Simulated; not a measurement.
# CaSb2I6, a composed functional: a self-consistent calculation at fixed positions

Program: an electronic-structure code (development build), plane waves with its own PAW datasets. The cell is a known structure type with other elements put in, at an estimated volume. It was generated, and needn't be a real material.

## Input

Lengths are in Å, energies in eV and positions fractional. Keys for the starting density, mixing and convergence are left out.

```yaml
crystal:
  lattice:
    - [7.349031, 0.0, 0.0]
    - [-3.674516, 6.364453, 0.0]
    - [0.0, 0.0, 7.042757]
  atoms:
    - { symbol: Ca, position: [0.0, 0.0, 0.0] }
    - { symbol: Sb, position: [0.33333, 0.66667, 0.5] }
    - { symbol: Sb, position: [0.66667, 0.33333, 0.5] }
    - { symbol: I, position: [0.373, 0.0, 0.2899] }
    - { symbol: I, position: [0.0, 0.373, 0.2899] }
    - { symbol: I, position: [0.627, 0.627, 0.2899] }
    - { symbol: I, position: [0.0, 0.627, 0.7101] }
    - { symbol: I, position: [0.627, 0.0, 0.7101] }
    - { symbol: I, position: [0.373, 0.373, 0.7101] }
kpoints:
  mp_grid: { grid: [2, 2, 2], shift: [0, 0, 0] }
magnetization:
  spin_polarized: false
scf:
  occupations: { method: fermi_dirac }
hamiltonian:
  pseudopotentials: { kind: paw }
  xc: { exchange: pbesol, correlation: pbesol, exx: { coeff: 0.385 } }
basis:
  ecutwfc: 420
```

## Result

The hybrid ran on the mesh above. Its free energy and density were then corrected to a 3×3×3 mesh, by adding the change that a PBEsol run showed between the two meshes.

- Free energy: -59535.5114 eV per cell, -6615.0568 eV per atom (its zero depends on the PAW datasets)
- Valence electrons: 142
- k-points at the start of the run: 4
- Spin: not polarised

Electrons near each atom are the smooth valence density's integral over a sphere (radii in Å: Ca 1.40, Sb 1.40, I 1.40). The spheres may overlap, only waves up to 11 Å⁻¹ are summed, and the values aren't ionic charges.

| Atom | Electrons |
|---|---|
| Ca 1 | 8.17 |
| Sb 2 | 13.30 |
| Sb 3 | 13.30 |
| I 4 | 15.23 |
| I 5 | 15.23 |
| I 6 | 15.23 |
| I 7 | 15.23 |
| I 8 | 15.23 |
| I 9 | 15.23 |

Long-wave Fourier components of the smooth valence density, as its integral over the cell times exp(-iG·r), in electrons:

| h k l | d, Å | Re | Im |
|---|---|---|---|
| 0 0 1 | 7.043 | -40.8 | 0.00 |
| 0 1 0 | 6.364 | -16.6 | 0.00 |
| 1 0 0 | 6.364 | -16.6 | 0.00 |
| 1 -1 0 | 6.364 | -16.6 | 0.00 |
| 0 1 1 | 4.722 | 21.4 | 0.00 |
| 0 1 -1 | 4.722 | 21.4 | 0.00 |
| 1 0 1 | 4.722 | 21.4 | 0.00 |
| 1 0 -1 | 4.722 | 21.4 | 0.00 |
| 1 -1 1 | 4.722 | 21.4 | 0.00 |
| 1 -1 -1 | 4.722 | 21.4 | 0.00 |
| 1 1 0 | 3.675 | -6.74 | 0.00 |
| 1 -2 0 | 3.675 | -6.74 | 0.00 |
| 2 -1 0 | 3.675 | -6.74 | 0.00 |
| 0 0 2 | 3.521 | -34.3 | 0.00 |

This state isn't known to be the ground state.
